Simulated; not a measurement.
# Ag2Sb2Li2, a composed functional: a self-consistent calculation at fixed positions

Program: an electronic-structure code (development build), plane waves with its own PAW datasets. The cell is a known structure type with other elements put in, then strained and with its atoms displaced. It was generated, and needn't be a real material.

## Input

Lengths are in Å, energies in eV and positions fractional. Keys for the starting density, mixing and convergence are left out.

```yaml
crystal:
  lattice:
    - [2.184259, 3.893575, -0.063568]
    - [-2.043216, 3.812143, -0.067318]
    - [0.007116, -0.14337, 8.368618]
  atoms:
    - { symbol: Ag, position: [0.02163, 0.009818, 0.996075] }
    - { symbol: Ag, position: [0.008188, 0.961765, 0.470411] }
    - { symbol: Sb, position: [0.389722, 0.306004, 0.752279] }
    - { symbol: Sb, position: [0.628772, 0.678003, 0.254774] }
    - { symbol: Li, position: [0.324634, 0.304189, 0.24735] }
    - { symbol: Li, position: [0.69544, 0.627665, 0.748438] }
kpoints:
  mp_grid: { grid: [3, 3, 1], shift: [0, 0, 0] }
magnetization:
  spin_polarized: false
scf:
  occupations: { method: fermi_dirac, width: 0.1399 }
hamiltonian:
  pseudopotentials: { kind: paw }
  xc: { preset: r2scan0, exx: 0.185 }
basis:
  ecutwfc: 500
```

## Result

The hybrid ran on the mesh above. Its free energy and density were then corrected to a 5×5×2 mesh, by adding the change that an r2SCAN run showed between the two meshes.

- Free energy: -28614.5168 eV per cell, -4769.0861 eV per atom (its zero depends on the PAW datasets)
- Valence electrons: 74
- k-points at the start of the run: 5
- Spin: not polarised

Electrons near each atom are the smooth valence density's integral over a sphere (radii in Å: Ag 1.40, Sb 1.40, Li 1.40). The spheres may overlap, only waves up to 11 Å⁻¹ are summed, and the values aren't ionic charges.

| Atom | Electrons |
|---|---|
| Ag 1 | 17.85 |
| Ag 2 | 17.87 |
| Sb 3 | 13.10 |
| Sb 4 | 13.14 |
| Li 5 | 3.08 |
| Li 6 | 3.01 |

Long-wave Fourier components of the smooth valence density, as its integral over the cell times exp(-iG·r), in electrons:

| h k l | d, Å | Re | Im |
|---|---|---|---|
| 0 0 1 | 8.365 | 0.11 | -2.85 |
| 0 0 2 | 4.183 | 2.56 | 7.18 |
| 1 1 0 | 3.849 | 19.2 | -0.47 |
| 1 0 0 | 3.764 | 11.9 | -1.72 |
| 0 1 0 | 3.647 | 18.0 | 1.65 |
| 1 1 -1 | 3.543 | 15.3 | -3.37 |
| 1 1 1 | 3.452 | -14.5 | -6.36 |
| 1 0 -1 | 3.451 | -9.52 | 1.28 |
| 1 0 1 | 3.414 | 9.88 | -4.26 |
| 0 1 -1 | 3.366 | -14.5 | -2.52 |
| 0 1 1 | 3.320 | 15.7 | -6.38 |
| 1 1 -2 | 2.882 | 31.6 | -4.77 |
| 1 0 -2 | 2.818 | 36.7 | -7.51 |
| 0 0 3 | 2.788 | 2.15 | -5.53 |

This state isn't known to be the ground state.
